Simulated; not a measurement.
# B8Mo2Th2, a composed functional: a self-consistent calculation at fixed positions

Program: an electronic-structure code (development build), plane waves with its own PAW datasets. The cell is strained, with displaced atoms. It was generated, and needn't be a real material.

## Input

Lengths are in Å, energies in eV and positions fractional. Keys for the starting density, mixing and convergence are left out.

```yaml
crystal:
  lattice:
    - [3.76434, 4.886422, 0.075505]
    - [3.695341, -4.832976, -0.089624]
    - [0.007117, -0.064475, -3.670192]
  atoms:
    - { symbol: B, position: [0.37344, 0.379815, 0.500134] }
    - { symbol: B, position: [0.613402, 0.613628, 0.489568] }
    - { symbol: Mo, position: [0.170609, 0.178262, 0.993232] }
    - { symbol: Mo, position: [0.829246, 0.826207, 0.004531] }
    - { symbol: B, position: [0.093879, 0.906183, 0.498499] }
    - { symbol: B, position: [0.911902, 0.092981, 0.494868] }
    - { symbol: B, position: [0.391184, 0.080588, 0.502491] }
    - { symbol: B, position: [0.614329, 0.924719, 0.495566] }
    - { symbol: B, position: [0.076774, 0.391329, 0.500313] }
    - { symbol: B, position: [0.917066, 0.615315, 0.489339] }
    - { symbol: Th, position: [0.302691, 0.69913, 0.010274] }
    - { symbol: Th, position: [0.695999, 0.296061, 0.01319] }
kpoints:
  mp_grid: { grid: [3, 3, 5], shift: [0.0, 0.0, 0.0] }
magnetization:
  spin_polarized: false
scf:
  occupations: { method: tetrahedron }
  lower_state_search: "off"
hamiltonian:
  pseudopotentials: { kind: paw }
  xc: { exchange: { rpbe: 0.65, rpw86: 0.35 }, correlation: pbe }
basis:
  ecutwfc: 420
```

## Result

- Free energy: -37774.4601 eV per cell, -3147.8717 eV per atom (its zero depends on the PAW datasets)
- Valence electrons: 76
- k-points at the start of the run: 23
- Spin: not polarised

Electrons near each atom are the smooth valence density's integral over a sphere (radii in Å: B 1.15, Mo 1.40, Th 1.40). The spheres may overlap, only waves up to 11 Å⁻¹ are summed, and the values aren't ionic charges.

| Atom | Electrons |
|---|---|
| B 1 | 3.25 |
| B 2 | 3.19 |
| Mo 3 | 13.06 |
| Mo 4 | 13.04 |
| B 5 | 3.29 |
| B 6 | 3.31 |
| B 7 | 3.13 |
| B 8 | 3.12 |
| B 9 | 3.16 |
| B 10 | 3.16 |
| Th 11 | 8.79 |
| Th 12 | 8.78 |

Long-wave Fourier components of the smooth valence density, as its integral over the cell times exp(-iG·r), in electrons:

| h k l | d, Å | Re | Im |
|---|---|---|---|
| 1 0 0 | 5.958 | 6.65 | -0.10 |
| 0 1 0 | 5.876 | 6.36 | -0.29 |
| 1 -1 0 | 4.857 | 12.7 | 0.45 |
| 1 1 0 | 3.729 | -2.69 | 0.46 |
| 0 0 1 | 3.668 | 15.0 | -1.05 |
| 1 0 -1 | 3.149 | 3.54 | -0.17 |
| 0 1 1 | 3.146 | 4.72 | 0.23 |
| 1 0 1 | 3.099 | 5.05 | 0.25 |
| 0 1 -1 | 3.079 | 3.50 | -0.39 |
| 2 -1 0 | 2.986 | 11.1 | -0.01 |
| 2 0 0 | 2.979 | -10.8 | -0.03 |
| 1 -1 -1 | 2.977 | 7.45 | -0.19 |
| 1 -2 0 | 2.955 | 9.08 | -0.02 |
| 0 2 0 | 2.938 | -11.7 | 0.02 |

This state isn't known to be the ground state.
